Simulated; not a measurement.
# In2Br2, PBE with spin-orbit coupling: a self-consistent calculation at fixed positions

Program: an electronic-structure code (development build), plane waves with its own PAW datasets. The cell matches entry 9008982 of the Crystallography Open Database, at 1.031 times its volume per atom.

## Input

Lengths are in Å, energies in eV and positions fractional. Keys for the starting density, mixing and convergence are left out.

```yaml
crystal:
  lattice:
    - [4.505683, 0.0, 0.0]
    - [2.252841, -6.258454, 0.0]
    - [0.0, 0.0, -4.778448]
  atoms:
    - { symbol: In, position: [0.386, 0.228, 0.75] }
    - { symbol: In, position: [0.614, 0.772, 0.25] }
    - { symbol: Br, position: [0.16, 0.68, 0.75] }
    - { symbol: Br, position: [0.84, 0.32, 0.25] }
kpoints:
  mp_grid: { grid: [4, 3, 4], shift: [0.0, 0.0, 0.5] }
magnetization:
  noncollinear: true
  spin_orbit: true
scf:
  occupations: { method: fermi_dirac }
hamiltonian:
  pseudopotentials: { kind: paw_fr }
  xc: pbe
basis:
  ecutwfc: 420
```

## Result

- Free energy: -16769.2506 eV per cell, -4192.3126 eV per atom (its zero depends on the PAW datasets)
- Energy extrapolated to zero smearing: -16769.2506 eV per cell
- Valence electrons: 40
- k-points at the start of the run: 14
- Spin: spinor wavefunctions, with every site's spin moment under 0.01 μB

Electrons near each atom are the smooth valence density's integral over a sphere (radii in Å: In 1.40, Br 1.40). The spheres may overlap, only waves up to 11 Å⁻¹ are summed, and the values aren't ionic charges.

| Atom | Electrons |
|---|---|
| In 1 | 11.25 |
| In 2 | 11.25 |
| Br 3 | 6.05 |
| Br 4 | 6.05 |

Long-wave Fourier components of the smooth valence density, as its integral over the cell times exp(-iG·r), in electrons:

| h k l | d, Å | Re | Im |
|---|---|---|---|
| 0 1 0 | 6.258 | -1.78 | 0.00 |
| 1 0 0 | 4.239 | -9.56 | 0.00 |
| 1 1 0 | 4.239 | -9.56 | 0.00 |
| 0 1 1 | 3.798 | 10.3 | 0.00 |
| 0 1 -1 | 3.798 | -10.3 | 0.00 |
| 1 0 1 | 3.171 | 15.7 | 0.00 |
| 1 0 -1 | 3.171 | -15.7 | 0.00 |
| 1 1 1 | 3.171 | -15.7 | 0.00 |
| 1 1 -1 | 3.171 | 15.7 | 0.00 |
| 0 2 0 | 3.129 | -18.8 | 0.00 |
| 1 2 0 | 3.061 | 2.37 | 0.00 |
| 1 -1 0 | 3.061 | 2.37 | 0.00 |
| 0 2 1 | 2.618 | 7.00 | 0.00 |
| 0 2 -1 | 2.618 | -7.00 | 0.00 |

This state isn't known to be the ground state.
